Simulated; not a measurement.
# F6CdTi, PBE +U: a self-consistent calculation at fixed positions

Program: an electronic-structure code (development build), plane waves with its own PAW datasets. The cell is a slab in vacuum. It was generated, and needn't be a real material.

## Input

Lengths are in Å, energies in eV and positions fractional. Keys for the starting density, mixing and convergence are left out.

```yaml
crystal:
  lattice:
    - [5.330998, 0.0, 0.0]
    - [2.693269, 5.016569, 0.0]
    - [0.0, 0.0, 20.86261604]
  atoms:
    - { symbol: F, position: [0.870027, 0.131725, 0.45373578] }
    - { symbol: F, position: [0.858349, 0.002411, 0.59257267] }
    - { symbol: F, position: [0.383986, 0.008587, 0.53252605] }
    - { symbol: F, position: [0.857042, 0.655538, 0.50530684] }
    - { symbol: F, position: [0.480005, 0.571158, 0.58192509] }
    - { symbol: F, position: [0.372636, 0.769328, 0.40742733] }
    - { symbol: Cd, position: [0.686424, 0.773966, 0.58572591] }
    - { symbol: Ti, position: [0.38482, 0.401764, 0.47970321] }
  symmetry: { detect: false, time_reversal: true }
kpoints:
  mp_grid: { grid: [4, 4, 1], shift: [0.5, 0.5, 0.0] }
magnetization:
  spin_polarized: true
scf:
  occupations: { method: fermi_dirac }
  lower_state_search: "off"
hamiltonian:
  pseudopotentials: { kind: paw }
  xc: pbe
  hubbard:
    projectors: all-electron-ortho-atomic
    sites: [{ species: Ti, l: d, u: 4.89, j: 0.69 }]
efield:
  axis: 3
  dipole_correction: true
basis:
  ecutwfc: 420
```

## Result

- Free energy: -15596.1118 eV per cell, -1949.5140 eV per atom (its zero depends on the PAW datasets)
- Energy extrapolated to zero smearing: -15596.0244 eV per cell
- Valence electrons: 74
- k-points at the start of the run: 8
- Spin: collinear
- Total spin moment of the cell: about 0.1 μB

Electrons near each atom are the smooth valence density's integral over a sphere (radii in Å: F 0.96, Cd 1.40, Ti 1.40). The spheres may overlap, only waves up to 11 Å⁻¹ are summed, and the values aren't ionic charges. The spin moments are the program's own, from other spheres that don't overlap.

| Atom | Electrons | Spin moment, μB |
|---|---|---|
| F 1 | 6.51 | -0.24 |
| F 2 | 6.64 | -0.17 |
| F 3 | 6.70 | -0.12 |
| F 4 | 6.71 | -0.10 |
| F 5 | 6.68 | -0.08 |
| F 6 | 6.47 | -0.40 |
| Cd 7 | 19.59 | -0.12 |
| Ti 8 | 9.86 | 1.10 |

Eigenvalues of the Hubbard occupation matrices (spin up; spin down):

- Ti 8 3d: 0.05 0.05 0.07 0.43 0.99; 0.01 0.04 0.04 0.06 0.11

Long-wave Fourier components of the smooth valence density, as the integral over the cell of the density times exp(-iG·r), in electrons:

| h k l | d, Å | Re | Im |
|---|---|---|---|
| 0 0 1 | 20.863 | -66.8 | 11.7 |
| 0 0 2 | 10.431 | 47.8 | -19.3 |
| 0 0 3 | 6.954 | -23.1 | 20.6 |
| 0 0 4 | 5.216 | 0.31 | -15.2 |
| 0 1 0 | 5.017 | 3.90 | 20.7 |
| 0 1 1 | 4.878 | -11.1 | -14.7 |
| 0 1 -1 | 4.878 | 5.44 | -19.5 |
| 1 1 0 | 4.718 | -4.42 | -1.08 |
| 1 0 0 | 4.697 | -16.2 | 14.4 |
| 1 1 1 | 4.602 | 3.90 | -8.10 |
| 1 1 -1 | 4.602 | 5.09 | 8.61 |
| 1 0 1 | 4.582 | 3.14 | -15.1 |
| 1 0 -1 | 4.582 | 25.5 | -9.18 |
| 0 1 2 | 4.521 | 14.6 | 3.52 |

This state isn't known to be the ground state.
